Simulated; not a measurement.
# YGa6, PBE: a self-consistent calculation at fixed positions

Program: an electronic-structure code (development build), plane waves with its own PAW datasets. The cell is a known structure type with other elements put in, at an estimated volume. It was generated, and needn't be a real material.

## Input

Lengths are in Å, energies in eV and positions fractional. Keys for the starting density, mixing and convergence are left out.

```yaml
crystal:
  lattice:
    - [5.171717, 0.0, 0.0]
    - [0.0, 5.171717, 0.0]
    - [0.0, 0.0, 5.171717]
  atoms:
    - { symbol: "Y", position: [0.5, 0.5, 0.5] }
    - { symbol: Ga, position: [0.293, 0.0, 0.0] }
    - { symbol: Ga, position: [0.0, 0.293, 0.0] }
    - { symbol: Ga, position: [0.707, 0.0, 0.0] }
    - { symbol: Ga, position: [0.0, 0.707, 0.0] }
    - { symbol: Ga, position: [0.0, 0.0, 0.293] }
    - { symbol: Ga, position: [0.0, 0.0, 0.707] }
kpoints:
  mp_grid: { grid: [4, 4, 4], shift: [0.0, 0.0, 0.0] }
magnetization:
  spin_polarized: false
scf:
  occupations: { method: fermi_dirac }
  lower_state_search: "off"
hamiltonian:
  pseudopotentials: { kind: paw }
  xc: pbe
basis:
  ecutwfc: 420
```

## Result

- Free energy: -26535.5130 eV per cell, -3790.7876 eV per atom (its zero depends on the PAW datasets)
- Energy extrapolated to zero smearing: -26535.4781 eV per cell
- Valence electrons: 89
- k-points at the start of the run: 10
- Spin: not polarised

Electrons near each atom are the smooth valence density's integral over a sphere (radii in Å: Y 1.40, Ga 1.40). The spheres may overlap, only waves up to 11 Å⁻¹ are summed, and the values aren't ionic charges.

| Atom | Electrons |
|---|---|
| Y 1 | 8.63 |
| Ga 2 | 13.37 |
| Ga 3 | 13.37 |
| Ga 4 | 13.37 |
| Ga 5 | 13.37 |
| Ga 6 | 13.37 |
| Ga 7 | 13.37 |

Long-wave Fourier components of the smooth valence density, as its integral over the cell times exp(-iG·r), in electrons:

| h k l | d, Å | Re | Im |
|---|---|---|---|
| 0 0 1 | 5.172 | 31.3 | 0.00 |
| 0 1 0 | 5.172 | 31.3 | 0.00 |
| 1 0 0 | 5.172 | 31.3 | 0.00 |
| 0 1 1 | 3.657 | 15.6 | 0.00 |
| 0 1 -1 | 3.657 | 15.6 | 0.00 |
| 1 0 1 | 3.657 | 15.6 | 0.00 |
| 1 0 -1 | 3.657 | 15.6 | 0.00 |
| 1 1 0 | 3.657 | 15.6 | 0.00 |
| 1 -1 0 | 3.657 | 15.6 | 0.00 |
| 1 1 1 | 2.986 | -19.7 | 0.00 |
| 1 1 -1 | 2.986 | -19.7 | 0.00 |
| 1 -1 1 | 2.986 | -19.7 | 0.00 |
| 1 -1 -1 | 2.986 | -19.7 | 0.00 |
| 0 0 2 | 2.586 | 23.4 | 0.00 |

This state isn't known to be the ground state.
